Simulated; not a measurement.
# N2H7Cl2B4, a composed functional: a self-consistent calculation at fixed positions

Program: an electronic-structure code (development build), plane waves with its own PAW datasets. The cell is a crystal's, with a point defect. It was generated, and needn't be a real material.

## Input

Lengths are in Å, energies in eV and positions fractional. Keys for the starting density, mixing and convergence are left out.

```yaml
crystal:
  lattice:
    - [6.305193, 0.004953, 0.004955]
    - [0.004953, 6.294885, -0.000892]
    - [0.002948, -0.000531, 3.736157]
  atoms:
    - { symbol: "N", position: [0.005865, 0.009774, 0.502575] }
    - { symbol: "N", position: [0.491902, 0.496733, 0.476972] }
    - { symbol: H, position: [0.041479, 0.114929, 0.278252] }
    - { symbol: H, position: [0.116663, 0.978129, 0.684606] }
    - { symbol: H, position: [0.929407, 0.855832, 0.3053] }
    - { symbol: H, position: [0.857687, 0.033508, 0.690311] }
    - { symbol: H, position: [0.578083, 0.39023, 0.671095] }
    - { symbol: H, position: [0.475086, 0.65576, 0.703154] }
    - { symbol: H, position: [0.388465, 0.460854, 0.329031] }
    - { symbol: Cl, position: [0.978647, 0.508849, 0.93542] }
    - { symbol: Cl, position: [0.495861, 0.978596, 0.09451] }
    - { symbol: B, position: [0.336984, 0.890006, 0.905231] }
    - { symbol: B, position: [0.860073, 0.650886, 0.149305] }
    - { symbol: B, position: [0.650219, 0.1496, 0.878512] }
    - { symbol: B, position: [0.1333, 0.349397, 0.119554] }
kpoints:
  mp_grid: { grid: [3, 3, 5], shift: [0.0, 0.0, 0.0] }
magnetization:
  spin_polarized: false
scf:
  occupations: { method: fermi_dirac }
  lower_state_search: "off"
hamiltonian:
  pseudopotentials: { kind: paw }
  xc: { exchange: rpw86, correlation: pbe }
basis:
  ecutwfc: 420
```

## Result

- Free energy: -3689.4910 eV per cell, -245.9661 eV per atom (its zero depends on the PAW datasets)
- Energy extrapolated to zero smearing: -3689.3729 eV per cell
- Valence electrons: 43
- k-points at the start of the run: 23
- Spin: not polarised

Electrons near each atom are the smooth valence density's integral over a sphere (radii in Å: N 1.02, H 0.66, Cl 1.28, B 1.15). The spheres may overlap, only waves up to 11 Å⁻¹ are summed, and the values aren't ionic charges.

| Atom | Electrons |
|---|---|
| N 1 | 5.35 |
| N 2 | 5.20 |
| H 3 | 0.86 |
| H 4 | 1.03 |
| H 5 | 0.70 |
| H 6 | 0.77 |
| H 7 | 0.80 |
| H 8 | 0.61 |
| H 9 | 1.25 |
| Cl 10 | 7.14 |
| Cl 11 | 7.12 |
| B 12 | 3.88 |
| B 13 | 3.66 |
| B 14 | 2.93 |
| B 15 | 3.15 |

Long-wave Fourier components of the smooth valence density, as its integral over the cell times exp(-iG·r), in electrons:

| h k l | d, Å | Re | Im |
|---|---|---|---|
| 1 0 0 | 6.305 | 0.93 | 0.09 |
| 0 1 0 | 6.295 | 1.31 | 0.39 |
| 1 1 0 | 4.458 | -0.89 | -1.12 |
| 1 -1 0 | 4.451 | -0.72 | -0.51 |
| 0 0 1 | 3.736 | 3.13 | -1.06 |
| 1 0 1 | 3.216 | -0.25 | 0.86 |
| 0 1 -1 | 3.213 | -0.45 | 0.90 |
| 0 1 1 | 3.212 | 0.56 | 0.55 |
| 1 0 -1 | 3.212 | 0.88 | -0.29 |
| 2 0 0 | 3.153 | 14.1 | 1.72 |
| 0 2 0 | 3.147 | 14.1 | 0.72 |
| 1 1 1 | 2.865 | -13.8 | 2.47 |
| 1 -1 1 | 2.864 | -14.0 | -3.32 |
| 1 1 -1 | 2.862 | -14.7 | -4.64 |

This state isn't known to be the ground state.
